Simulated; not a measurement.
# Al2As2, r2SCAN: a self-consistent calculation at fixed positions

Program: an electronic-structure code (development build), plane waves with its own PAW datasets. The cell is strained, with displaced atoms. It was generated, and needn't be a real material.

## Input

Lengths are in Å, energies in eV and positions fractional. Keys for the starting density, mixing and convergence are left out.

```yaml
crystal:
  lattice:
    - [-2.714959, -0.01949, 2.708571]
    - [2.786765, -0.072328, 2.780377]
    - [-0.052838, 5.39762, -0.091818]
  atoms:
    - { symbol: Al, position: [0.990301, 0.990892, 0.006531] }
    - { symbol: Al, position: [0.507686, 0.505837, 0.501855] }
    - { symbol: As, position: [0.00508, 0.500932, 0.250503] }
    - { symbol: As, position: [0.509374, 0.01298, 0.746201] }
kpoints:
  mp_grid: { grid: [5, 5, 4], shift: [0.5, 0.0, 0.0] }
magnetization:
  spin_polarized: false
scf:
  occupations: { method: fermi_dirac }
  lower_state_search: "off"
hamiltonian:
  pseudopotentials: { kind: paw }
  xc: r2scan
basis:
  ecutwfc: 500
```

## Result

- Free energy: -10812.0871 eV per cell, -2703.0218 eV per atom (its zero depends on the PAW datasets)
- Energy extrapolated to zero smearing: -10812.0871 eV per cell
- Valence electrons: 36
- k-points at the start of the run: 51
- Spin: not polarised

Electrons near each atom are the smooth valence density's integral over a sphere (radii in Å: Al 1.40, As 1.40). The spheres may overlap, only waves up to 11 Å⁻¹ are summed, and the values aren't ionic charges.

| Atom | Electrons |
|---|---|
| Al 1 | 2.41 |
| Al 2 | 2.44 |
| As 3 | 14.57 |
| As 4 | 14.55 |

Long-wave Fourier components of the smooth valence density, as the integral over the cell of the density times exp(-iG·r), in electrons:

| h k l | d, Å | Re | Im |
|---|---|---|---|
| 0 0 1 | 5.395 | -0.36 | -0.04 |
| 0 1 0 | 3.934 | -0.04 | -0.79 |
| 1 0 0 | 3.835 | 0.02 | 0.43 |
| 0 1 -1 | 3.237 | 0.16 | -21.3 |
| 1 0 -1 | 3.141 | 2.33 | 21.0 |
| 0 1 1 | 3.124 | 1.84 | 20.9 |
| 1 0 1 | 3.111 | 0.39 | -20.9 |
| 1 -1 0 | 2.750 | -18.4 | 0.06 |
| 1 1 0 | 2.743 | -18.3 | 1.68 |
| 0 0 2 | 2.697 | -18.2 | -0.39 |
| 1 1 -1 | 2.478 | 1.13 | -0.08 |
| 1 -1 1 | 2.469 | 0.64 | 0.02 |
| 1 -1 -1 | 2.432 | -0.17 | 0.01 |
| 1 1 1 | 2.413 | -0.65 | 0.08 |

This state isn't known to be the ground state.
